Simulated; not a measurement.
# Rh2Si2Dy, PBE: a self-consistent calculation at fixed positions

Program: an electronic-structure code (development build), plane waves with its own PAW datasets. The cell is strained, with displaced atoms. It was generated, and needn't be a real material.

## Input

Lengths are in Å, energies in eV and positions fractional. Keys for the starting density, mixing and convergence are left out.

```yaml
crystal:
  lattice:
    - [0.143953, 3.922908, 0.007978]
    - [4.028758, 0.143953, -0.01598]
    - [2.106086, 2.02358, -5.107621]
  atoms:
    - { symbol: Rh, position: [0.758982, 0.213475, 0.513388] }
    - { symbol: Rh, position: [0.194703, 0.776136, 0.528065] }
    - { symbol: Si, position: [0.347441, 0.366732, 0.233197] }
    - { symbol: Si, position: [0.638617, 0.682084, 0.745498] }
    - { symbol: Dy, position: [0.997441, 0.016928, 0.018242] }
kpoints:
  mp_grid: { grid: [5, 5, 4], shift: [0.0, 0.5, 0.0] }
magnetization:
  spin_polarized: false
scf:
  occupations: { method: fermi_dirac }
  lower_state_search: "off"
hamiltonian:
  pseudopotentials: { kind: paw }
  xc: pbe
basis:
  ecutwfc: 420
```

## Result

- Free energy: -24681.8922 eV per cell, -4936.3784 eV per atom (its zero depends on the PAW datasets)
- Energy extrapolated to zero smearing: -24681.4939 eV per cell
- Valence electrons: 62
- k-points at the start of the run: 51
- Spin: not polarised

Electrons near each atom are the smooth valence density's integral over a sphere (radii in Å: Rh 1.40, Si 1.40, Dy 1.40). The spheres may overlap, only waves up to 11 Å⁻¹ are summed, and the values aren't ionic charges.

| Atom | Electrons |
|---|---|
| Rh 1 | 16.87 |
| Rh 2 | 16.84 |
| Si 3 | 3.83 |
| Si 4 | 4.70 |
| Dy 5 | 17.94 |

Long-wave Fourier components of the smooth valence density, as its integral over the cell times exp(-iG·r), in electrons:

| h k l | d, Å | Re | Im |
|---|---|---|---|
| 0 0 1 | 5.104 | -11.7 | 1.86 |
| 0 1 1 | 3.751 | 5.08 | -2.35 |
| 0 1 0 | 3.731 | 17.5 | -1.08 |
| 1 0 0 | 3.661 | 17.2 | 0.86 |
| 1 0 1 | 3.650 | 7.63 | -1.80 |
| 1 1 1 | 2.912 | -6.92 | -3.67 |
| 1 -1 0 | 2.709 | -4.77 | -0.28 |
| 0 1 2 | 2.608 | 16.6 | -4.99 |
| 0 1 -1 | 2.587 | 9.54 | -0.62 |
| 1 0 -1 | 2.574 | 7.72 | 0.16 |
| 1 0 2 | 2.563 | 13.6 | -2.49 |
| 0 0 2 | 2.552 | 27.2 | -7.47 |
| 1 1 2 | 2.532 | 29.1 | -4.91 |
| 1 1 0 | 2.527 | 28.4 | 2.32 |

This state isn't known to be the ground state.
